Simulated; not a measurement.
# Ge2Co2MnH, r2SCAN: a self-consistent calculation at fixed positions

Program: an electronic-structure code (development build), plane waves with its own PAW datasets. The cell is a crystal's, with a point defect. It was generated, and needn't be a real material.

## Input

Lengths are in Å, energies in eV and positions fractional. Keys for the starting density, mixing and convergence are left out.

```yaml
crystal:
  lattice:
    - [4.034899, 0.014142, 0.029975]
    - [-2.005202, 3.510562, -0.05712]
    - [0.038619, -0.062679, 5.233243]
  atoms:
    - { symbol: Ge, position: [0.317145, 0.654052, 0.753173] }
    - { symbol: Ge, position: [0.694415, 0.332597, 0.229523] }
    - { symbol: Co, position: [0.323096, 0.659114, 0.263863] }
    - { symbol: Co, position: [0.62628, 0.293487, 0.753203] }
    - { symbol: Mn, position: [0.038724, 0.005756, 0.976678] }
    - { symbol: H, position: [0.033716, 0.005903, 0.488257] }
kpoints:
  mp_grid: { grid: [5, 5, 4], shift: [0.5, 0.5, 0.5] }
magnetization:
  spin_polarized: false
scf:
  occupations: { method: fermi_dirac }
  lower_state_search: "off"
hamiltonian:
  pseudopotentials: { kind: paw }
  xc: r2scan
total_charge: 1
basis:
  ecutwfc: 500
```

## Result

- Free energy: -22797.9506 eV per cell, -3799.6584 eV per atom (its zero depends on the PAW datasets)
- Energy extrapolated to zero smearing: -22797.8056 eV per cell
- Valence electrons: 77
- k-points at the start of the run: 50
- Spin: not polarised

Electrons near each atom are the smooth valence density's integral over a sphere (radii in Å: Ge 1.40, Co 1.39, Mn 1.40, H 0.66). The spheres may overlap, only waves up to 11 Å⁻¹ are summed, and the values aren't ionic charges.

| Atom | Electrons |
|---|---|
| Ge 1 | 13.15 |
| Ge 2 | 13.10 |
| Co 3 | 16.68 |
| Co 4 | 16.77 |
| Mn 5 | 14.41 |
| H 6 | 0.40 |

Long-wave Fourier components of the smooth valence density, as its integral over the cell times exp(-iG·r), in electrons:

| h k l | d, Å | Re | Im |
|---|---|---|---|
| 0 0 1 | 5.232 | 12.9 | 2.01 |
| 0 1 0 | 3.517 | -10.1 | -2.55 |
| 1 0 0 | 3.511 | -11.7 | -5.12 |
| 1 -1 0 | 3.489 | -14.1 | -1.64 |
| 0 1 -1 | 2.952 | 2.89 | -6.60 |
| 1 -1 1 | 2.936 | 15.2 | -1.13 |
| 1 0 1 | 2.917 | 6.92 | -2.75 |
| 1 0 -1 | 2.914 | 11.1 | 2.33 |
| 0 1 1 | 2.887 | 15.6 | 1.66 |
| 1 -1 -1 | 2.870 | 2.35 | -6.66 |
| 0 0 2 | 2.616 | -31.1 | 3.43 |
| 0 1 -2 | 2.123 | 26.9 | -0.91 |
| 1 -1 2 | 2.118 | 24.3 | -0.02 |
| 1 0 2 | 2.099 | 28.4 | 1.60 |

This state isn't known to be the ground state.
